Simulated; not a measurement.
# Mo12Sn4, PBE: a self-consistent calculation at fixed positions

Program: an electronic-structure code (development build), plane waves with its own PAW datasets. The cell is a slab in vacuum. It was generated, and needn't be a real material.

## Input

Lengths are in Å, energies in eV and positions fractional. Keys for the starting density, mixing and convergence are left out.

```yaml
crystal:
  lattice:
    - [5.30065, 0.0, 0.0]
    - [0.065484, 7.378533, 0.0]
    - [0.0, 0.0, 23.45645067]
  atoms:
    - { symbol: Mo, position: [0.504265, 0.191059, 0.36237367] }
    - { symbol: Mo, position: [0.491061, 0.700033, 0.51597829] }
    - { symbol: Mo, position: [0.001207, 0.436174, 0.3639912] }
    - { symbol: Mo, position: [0.001616, 0.941248, 0.51822499] }
    - { symbol: Mo, position: [0.497277, 0.439587, 0.43812519] }
    - { symbol: Mo, position: [0.505247, 0.950073, 0.59551783] }
    - { symbol: Mo, position: [0.999121, 0.187268, 0.43887031] }
    - { symbol: Mo, position: [0.011762, 0.694527, 0.59753589] }
    - { symbol: Mo, position: [0.752847, 0.823206, 0.40189169] }
    - { symbol: Mo, position: [0.75917, 0.328745, 0.55679439] }
    - { symbol: Mo, position: [0.250592, 0.813323, 0.39902554] }
    - { symbol: Mo, position: [0.255592, 0.324529, 0.56009431] }
    - { symbol: Sn, position: [0.00522, 0.572359, 0.47904021] }
    - { symbol: Sn, position: [0.009982, 0.073873, 0.63415614] }
    - { symbol: Sn, position: [0.507901, 0.074239, 0.48073395] }
    - { symbol: Sn, position: [0.511199, 0.578613, 0.63762634] }
kpoints:
  mp_grid: { grid: [4, 3, 1], shift: [0.0, 0.0, 0.0] }
magnetization:
  spin_polarized: false
scf:
  occupations: { method: cold, width: 0.1533 }
  lower_state_search: "off"
hamiltonian:
  pseudopotentials: { kind: paw }
  xc: pbe
efield:
  axis: 3
  dipole_correction: true
basis:
  ecutwfc: 420
```

## Result

- Free energy: -83554.7236 eV per cell, -5222.1702 eV per atom (its zero depends on the PAW datasets)
- Energy extrapolated to zero smearing: -83554.7121 eV per cell
- Valence electrons: 224
- k-points at the start of the run: 7
- Spin: not polarised

Electrons near each atom are the smooth valence density's integral over a sphere (radii in Å: Mo 1.40, Sn 1.40). The spheres may overlap, only waves up to 11 Å⁻¹ are summed, and the values aren't ionic charges.

| Atom | Electrons |
|---|---|
| Mo 1 | 12.33 |
| Mo 2 | 12.57 |
| Mo 3 | 12.34 |
| Mo 4 | 12.61 |
| Mo 5 | 12.53 |
| Mo 6 | 12.42 |
| Mo 7 | 12.55 |
| Mo 8 | 12.41 |
| Mo 9 | 12.45 |
| Mo 10 | 12.53 |
| Mo 11 | 12.43 |
| Mo 12 | 12.53 |
| Sn 13 | 12.52 |
| Sn 14 | 12.32 |
| Sn 15 | 12.52 |
| Sn 16 | 12.28 |

Long-wave Fourier components of the smooth valence density, as its integral over the cell times exp(-iG·r), in electrons:

| h k l | d, Å | Re | Im |
|---|---|---|---|
| 0 0 1 | 23.456 | -188 | -1.54 |
| 0 0 2 | 11.728 | 101 | 1.99 |
| 0 0 3 | 7.819 | -12.8 | -1.23 |
| 0 1 0 | 7.378 | 0.58 | 0.14 |
| 0 1 1 | 7.038 | -9.14 | 1.78 |
| 0 1 -1 | 7.038 | 7.13 | -3.92 |
| 0 1 2 | 6.245 | 10.6 | -1.00 |
| 0 1 -2 | 6.245 | -7.51 | 5.79 |
| 0 0 4 | 5.864 | -36.9 | 0.00 |
| 0 1 3 | 5.366 | -2.72 | -0.27 |
| 0 1 -3 | 5.366 | 1.15 | -2.70 |
| 1 0 0 | 5.300 | 0.45 | -0.86 |
| 1 0 1 | 5.170 | -0.11 | 0.76 |
| 1 0 -1 | 5.170 | -1.03 | 0.59 |

This state isn't known to be the ground state.
